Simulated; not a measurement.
# N2F6H6Ga2, a composed functional: a self-consistent calculation at fixed positions

Program: an electronic-structure code (development build), plane waves with its own PAW datasets. The cell is strained, with displaced atoms. It was generated, and needn't be a real material.

## Input

Lengths are in Å, energies in eV and positions fractional. Keys for the starting density, mixing and convergence are left out.

```yaml
crystal:
  lattice:
    - [-5.531925, 0.003891, -0.032101]
    - [0.003891, -5.538206, -0.001557]
    - [0.027131, 2.770514, 5.024063]
  atoms:
    - { symbol: "N", position: [0.775266, 0.35783, 0.186627] }
    - { symbol: "N", position: [0.234638, 0.831425, 0.169671] }
    - { symbol: F, position: [0.721328, 0.965259, 0.427892] }
    - { symbol: F, position: [0.279741, 0.469451, 0.420296] }
    - { symbol: F, position: [0.501246, 0.388422, 0.803232] }
    - { symbol: F, position: [0.498702, 0.913624, 0.806601] }
    - { symbol: H, position: [0.717221, 0.546594, 0.270713] }
    - { symbol: H, position: [0.290988, 0.728609, 0.27248] }
    - { symbol: H, position: [0.275254, 0.049663, 0.266001] }
    - { symbol: H, position: [0.711053, 0.22763, 0.271148] }
    - { symbol: Ga, position: [0.742516, 0.161347, 0.815781] }
    - { symbol: Ga, position: [0.257098, 0.655216, 0.805785] }
    - { symbol: H, position: [0.934976, 0.364038, 0.237368] }
    - { symbol: H, position: [0.061714, 0.870036, 0.232843] }
    - { symbol: F, position: [0.988495, 0.384588, 0.766294] }
    - { symbol: F, position: [0.012164, 0.888899, 0.763861] }
kpoints:
  mp_grid: { grid: [3, 4, 4], shift: [0.5, 0.0, 0.5] }
magnetization:
  spin_polarized: false
scf:
  occupations: { method: gaussian, width: 0.096 }
  lower_state_search: "off"
hamiltonian:
  pseudopotentials: { kind: paw }
  xc: { exchange: { pbe: 0.57, slater: 0.43 }, correlation: pbe }
basis:
  ecutwfc: 420
```

## Result

- Free energy: -13113.2460 eV per cell, -819.5779 eV per atom (its zero depends on the PAW datasets)
- Energy extrapolated to zero smearing: -13113.2460 eV per cell
- Valence electrons: 84
- k-points at the start of the run: 24
- Spin: not polarised

Electrons near each atom are the smooth valence density's integral over a sphere (radii in Å: N 1.02, F 0.96, H 0.66, Ga 1.40). The spheres may overlap, only waves up to 11 Å⁻¹ are summed, and the values aren't ionic charges.

| Atom | Electrons |
|---|---|
| N 1 | 5.63 |
| N 2 | 5.51 |
| F 3 | 6.67 |
| F 4 | 6.66 |
| F 5 | 6.75 |
| F 6 | 6.74 |
| H 7 | 1.02 |
| H 8 | 0.87 |
| H 9 | 0.82 |
| H 10 | 0.78 |
| Ga 11 | 13.11 |
| Ga 12 | 12.87 |
| H 13 | 1.15 |
| H 14 | 0.96 |
| F 15 | 6.71 |
| F 16 | 6.71 |

Long-wave Fourier components of the smooth valence density, as its integral over the cell times exp(-iG·r), in electrons:

| h k l | d, Å | Re | Im |
|---|---|---|---|
| 1 0 0 | 5.532 | -1.54 | 0.00 |
| 0 0 1 | 5.023 | 5.79 | 27.0 |
| 0 1 -1 | 4.851 | -0.79 | -1.67 |
| 0 1 0 | 4.849 | -0.26 | -0.66 |
| 1 0 -1 | 3.740 | -0.90 | 0.71 |
| 1 0 1 | 3.697 | -0.50 | -0.68 |
| 1 -1 0 | 3.659 | -22.8 | 15.2 |
| 1 1 -1 | 3.655 | 20.5 | -17.6 |
| 1 -1 1 | 3.639 | -19.7 | -18.5 |
| 1 1 0 | 3.634 | 21.6 | 16.1 |
| 0 1 -2 | 2.866 | -0.56 | 0.33 |
| 0 1 1 | 2.865 | 1.19 | 0.42 |
| 0 2 -1 | 2.769 | -13.6 | 1.40 |
| 2 0 0 | 2.766 | -13.5 | 0.36 |

This state isn't known to be the ground state.
